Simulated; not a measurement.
# BaMg2Li2Si2, r2SCAN: a self-consistent calculation at fixed positions

Program: an electronic-structure code (development build), plane waves with its own PAW datasets. The cell is strained, with displaced atoms. It was generated, and needn't be a real material.

## Input

Lengths are in Å, energies in eV and positions fractional. Keys for the starting density, mixing and convergence are left out.

```yaml
crystal:
  lattice:
    - [2.310953, 3.997, 0.014391]
    - [-2.306299, 3.994313, 0.006577]
    - [-2.293029, 1.353502, 8.732416]
  atoms:
    - { symbol: Ba, position: [0.996498, 0.007288, 1.7e-05] }
    - { symbol: Mg, position: [0.862328, 0.276049, 0.595676] }
    - { symbol: Mg, position: [0.136061, 0.731888, 0.407386] }
    - { symbol: Li, position: [0.423042, 0.13799, 0.284903] }
    - { symbol: Li, position: [0.577203, 0.853066, 0.711827] }
    - { symbol: Si, position: [0.755175, 0.496315, 0.273142] }
    - { symbol: Si, position: [0.25462, 0.517222, 0.726308] }
kpoints:
  mp_grid: { grid: [5, 5, 2], shift: [0.5, 0.5, 0.5] }
magnetization:
  spin_polarized: false
scf:
  occupations: { method: fermi_dirac }
  lower_state_search: "off"
hamiltonian:
  pseudopotentials: { kind: paw }
  xc: r2scan
basis:
  ecutwfc: 500
```

## Result

- Free energy: -11508.2448 eV per cell, -1644.0350 eV per atom (its zero depends on the PAW datasets)
- Energy extrapolated to zero smearing: -11508.2382 eV per cell
- Valence electrons: 44
- k-points at the start of the run: 25
- Spin: not polarised

Electrons near each atom are the smooth valence density's integral over a sphere (radii in Å: Ba 1.40, Mg 1.40, Li 1.40, Si 1.40). The spheres may overlap, only waves up to 11 Å⁻¹ are summed, and the values aren't ionic charges.

| Atom | Electrons |
|---|---|
| Ba 1 | 7.34 |
| Mg 2 | 8.90 |
| Mg 3 | 8.90 |
| Li 4 | 2.75 |
| Li 5 | 2.75 |
| Si 6 | 3.19 |
| Si 7 | 3.20 |

Long-wave Fourier components of the smooth valence density, as its integral over the cell times exp(-iG·r), in electrons:

| h k l | d, Å | Re | Im |
|---|---|---|---|
| 0 0 1 | 8.733 | -9.42 | 0.13 |
| 0 0 2 | 4.366 | 3.14 | -0.22 |
| 1 0 0 | 3.957 | 11.7 | 0.16 |
| 0 1 1 | 3.950 | 12.2 | -0.77 |
| 1 1 0 | 3.947 | 11.9 | -0.46 |
| 1 1 1 | 3.827 | 1.49 | 0.33 |
| 0 1 0 | 3.822 | 1.44 | 0.08 |
| 1 0 -1 | 3.820 | 1.90 | 0.18 |
| 1 0 1 | 3.422 | -8.05 | 0.05 |
| 0 1 2 | 3.411 | -8.04 | 0.28 |
| 1 1 -1 | 3.403 | -7.90 | -0.20 |
| 1 1 2 | 3.185 | 0.35 | 0.23 |
| 0 1 -1 | 3.178 | 0.30 | -0.05 |
| 1 0 -2 | 3.171 | 0.13 | -0.15 |

This state isn't known to be the ground state.
